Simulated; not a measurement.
# CuBr, r2SCAN with spin-orbit coupling: a self-consistent calculation at fixed positions

Program: an electronic-structure code (development build), plane waves with its own PAW datasets. The cell is a known structure type with other elements put in, then strained and with its atoms displaced. It was generated, and needn't be a real material.

## Input

Lengths are in Å, energies in eV and positions fractional. Keys for the starting density, mixing and convergence are left out.

```yaml
crystal:
  lattice:
    - [3.600992, -0.00389, -0.015003]
    - [-0.00389, 3.476767, 0.012557]
    - [-0.015003, 0.012557, 3.523491]
  atoms:
    - { symbol: Cu, position: [0.029479, 0.02024, 0.957221], spin: 1, spin_axis: [-0.00426, 0.00356, 0.99998] }
    - { symbol: Br, position: [0.445955, 0.502019, 0.548119] }
kpoints:
  mp_grid: { grid: [5, 5, 5], shift: [0.5, 0.5, 0.5] }
magnetization:
  noncollinear: true
  spin_orbit: true
scf:
  occupations: { method: fermi_dirac }
hamiltonian:
  pseudopotentials: { kind: paw_fr }
  xc: r2scan
basis:
  ecutwfc: 500
```

## Result

- Free energy: -9418.6237 eV per cell, -4709.3118 eV per atom (its zero depends on the PAW datasets)
- Energy extrapolated to zero smearing: -9418.6234 eV per cell
- Valence electrons: 26
- k-points at the start of the run: 125
- Spin: spinor wavefunctions, with every site's spin moment under 0.01 μB

Electrons near each atom are the smooth valence density's integral over a sphere (radii in Å: Cu 1.40, Br 1.40). The spheres may overlap, only waves up to 11 Å⁻¹ are summed, and the values aren't ionic charges.

| Atom | Electrons |
|---|---|
| Cu 1 | 17.94 |
| Br 2 | 6.08 |

Long-wave Fourier components of the smooth valence density, as the integral over the cell of the density times exp(-iG·r), in electrons:

| h k l | d, Å | Re | Im |
|---|---|---|---|
| 1 0 0 | 3.601 | 11.8 | -4.18 |
| 0 0 1 | 3.523 | 11.4 | 5.26 |
| 0 1 0 | 3.477 | 11.7 | -1.92 |
| 1 0 -1 | 2.529 | 13.6 | -4.77 |
| 1 0 1 | 2.508 | 15.2 | 1.19 |
| 1 -1 0 | 2.504 | 15.1 | -0.14 |
| 1 1 0 | 2.498 | 14.5 | -3.53 |
| 0 1 1 | 2.484 | 14.9 | 1.33 |
| 0 1 -1 | 2.466 | 13.9 | -4.62 |
| 1 -1 -1 | 2.052 | 10.5 | -4.31 |
| 1 1 -1 | 2.039 | 9.13 | -6.94 |
| 1 1 1 | 2.037 | 10.9 | -0.53 |
| 1 -1 1 | 2.030 | 10.6 | 2.41 |
| 2 0 0 | 1.800 | 10.1 | -3.63 |

This state isn't known to be the ground state.
